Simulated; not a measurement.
# O3SrHf, r2SCAN: a self-consistent calculation at fixed positions

Program: an electronic-structure code (development build), plane waves with its own PAW datasets. The cell matches entry 1010425 of the Crystallography Open Database, at 1.008 times its volume per atom.

## Input

Lengths are in Å, energies in eV and positions fractional. Keys for the starting density, mixing and convergence are left out.

```yaml
crystal:
  lattice:
    - [4.079927, 0.0, 0.0]
    - [0.0, 4.079927, 0.0]
    - [0.0, 0.0, 4.079927]
  atoms:
    - { symbol: O, position: [0.5, 0.0, 0.0] }
    - { symbol: O, position: [0.0, 0.5, 0.0] }
    - { symbol: O, position: [0.0, 0.0, 0.5] }
    - { symbol: Sr, position: [0.5, 0.5, 0.5] }
    - { symbol: Hf, position: [0.0, 0.0, 0.0] }
kpoints:
  mp_grid: { grid: [5, 5, 5], shift: [0.0, 0.0, 0.0] }
magnetization:
  spin_polarized: false
scf:
  occupations: { method: fermi_dirac }
  lower_state_search: "off"
hamiltonian:
  pseudopotentials: { kind: paw }
  xc: r2scan
basis:
  ecutwfc: 500
```

## Result

- Free energy: -21004.1667 eV per cell, -4200.8333 eV per atom (its zero depends on the PAW datasets)
- Energy extrapolated to zero smearing: -21004.1667 eV per cell
- Valence electrons: 54
- k-points at the start of the run: 10
- Spin: not polarised

Electrons near each atom are the smooth valence density's integral over a sphere (radii in Å: O 0.95, Sr 1.40, Hf 1.40). The spheres may overlap, only waves up to 11 Å⁻¹ are summed, and the values aren't ionic charges.

| Atom | Electrons |
|---|---|
| O 1 | 5.81 |
| O 2 | 5.81 |
| O 3 | 5.81 |
| Sr 4 | 7.97 |
| Hf 5 | 24.69 |

Long-wave Fourier components of the smooth valence density, as its integral over the cell times exp(-iG·r), in electrons:

| h k l | d, Å | Re | Im |
|---|---|---|---|
| 0 0 1 | 4.080 | 19.4 | 0.00 |
| 0 1 0 | 4.080 | 19.4 | 0.00 |
| 1 0 0 | 4.080 | 19.4 | 0.00 |
| 0 1 1 | 2.885 | 16.9 | 0.00 |
| 0 1 -1 | 2.885 | 16.9 | 0.00 |
| 1 0 1 | 2.885 | 16.9 | 0.00 |
| 1 0 -1 | 2.885 | 16.9 | 0.00 |
| 1 1 0 | 2.885 | 16.9 | 0.00 |
| 1 -1 0 | 2.885 | 16.9 | 0.00 |
| 1 1 1 | 2.356 | -0.06 | 0.00 |
| 1 1 -1 | 2.356 | -0.06 | 0.00 |
| 1 -1 1 | 2.356 | -0.06 | 0.00 |
| 1 -1 -1 | 2.356 | -0.06 | 0.00 |
| 0 0 2 | 2.040 | 24.4 | 0.00 |

This state isn't known to be the ground state.
